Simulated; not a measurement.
# Cl10Nd2Se, PBE: a self-consistent calculation at fixed positions

Program: an electronic-structure code (development build), plane waves with its own PAW datasets. The cell is a crystal's, with a point defect. It was generated, and needn't be a real material.

## Input

Lengths are in Å, energies in eV and positions fractional. Keys for the starting density, mixing and convergence are left out.

```yaml
crystal:
  lattice:
    - [4.138181, 5.894468, -0.033972]
    - [4.137059, -5.89368, 0.141184]
    - [2.196654, 0.124601, -8.391026]
  atoms:
    - { symbol: Cl, position: [0.284167, 0.718428, 0.748505] }
    - { symbol: Cl, position: [0.723149, 0.295205, 0.246219] }
    - { symbol: Cl, position: [0.382467, 0.247248, 0.672136] }
    - { symbol: Cl, position: [0.743812, 0.62106, 0.832684] }
    - { symbol: Cl, position: [0.625222, 0.746083, 0.330644] }
    - { symbol: Cl, position: [0.250921, 0.383767, 0.171799] }
    - { symbol: Cl, position: [0.121974, 0.872714, 0.441957] }
    - { symbol: Cl, position: [0.130286, 0.879829, 0.065515] }
    - { symbol: Cl, position: [0.871931, 0.147733, 0.561189] }
    - { symbol: Cl, position: [0.866656, 0.132181, 0.936293] }
    - { symbol: Nd, position: [0.078882, 0.92659, 0.756395] }
    - { symbol: Nd, position: [0.9202, 0.058115, 0.255016] }
    - { symbol: Se, position: [0.735848, 0.529021, 0.566207] }
kpoints:
  mp_grid: { grid: [3, 3, 2], shift: [0.0, 0.5, 0.5] }
magnetization:
  spin_polarized: false
scf:
  occupations: { method: fermi_dirac }
  lower_state_search: "off"
hamiltonian:
  pseudopotentials: { kind: paw }
  xc: pbe
basis:
  ecutwfc: 420
```

## Result

- Free energy: -30939.2843 eV per cell, -2379.9449 eV per atom (its zero depends on the PAW datasets)
- Energy extrapolated to zero smearing: -30938.7411 eV per cell
- Valence electrons: 114
- k-points at the start of the run: 9
- Spin: not polarised

Electrons near each atom are the smooth valence density's integral over a sphere (radii in Å: Cl 1.28, Nd 1.40, Se 1.40). The spheres may overlap, only waves up to 11 Å⁻¹ are summed, and the values aren't ionic charges.

| Atom | Electrons |
|---|---|
| Cl 1 | 6.20 |
| Cl 2 | 6.13 |
| Cl 3 | 6.17 |
| Cl 4 | 6.13 |
| Cl 5 | 6.18 |
| Cl 6 | 6.11 |
| Cl 7 | 6.15 |
| Cl 8 | 6.18 |
| Cl 9 | 6.14 |
| Cl 10 | 6.15 |
| Nd 11 | 11.58 |
| Nd 12 | 11.53 |
| Se 13 | 14.45 |

Long-wave Fourier components of the smooth valence density, as its integral over the cell times exp(-iG·r), in electrons:

| h k l | d, Å | Re | Im |
|---|---|---|---|
| 0 0 1 | 8.416 | -13.4 | 5.94 |
| 0 1 0 | 6.659 | 11.4 | 2.87 |
| 1 0 0 | 6.615 | 24.3 | 14.7 |
| 1 -1 0 | 5.892 | 21.0 | -14.2 |
| 1 0 1 | 5.847 | 11.4 | -14.2 |
| 0 1 1 | 5.760 | -2.27 | -7.32 |
| 1 -1 1 | 4.895 | 18.7 | 11.1 |
| 0 1 -1 | 4.812 | 19.0 | 3.04 |
| 1 -1 -1 | 4.761 | -24.3 | 11.3 |
| 1 0 -1 | 4.730 | -1.46 | -11.3 |
| 0 0 2 | 4.208 | -15.7 | -8.52 |
| 1 1 1 | 4.020 | 7.62 | 11.2 |
| 1 1 0 | 4.016 | 31.6 | -12.6 |
| 1 0 2 | 3.957 | -5.46 | 10.3 |

This state isn't known to be the ground state.
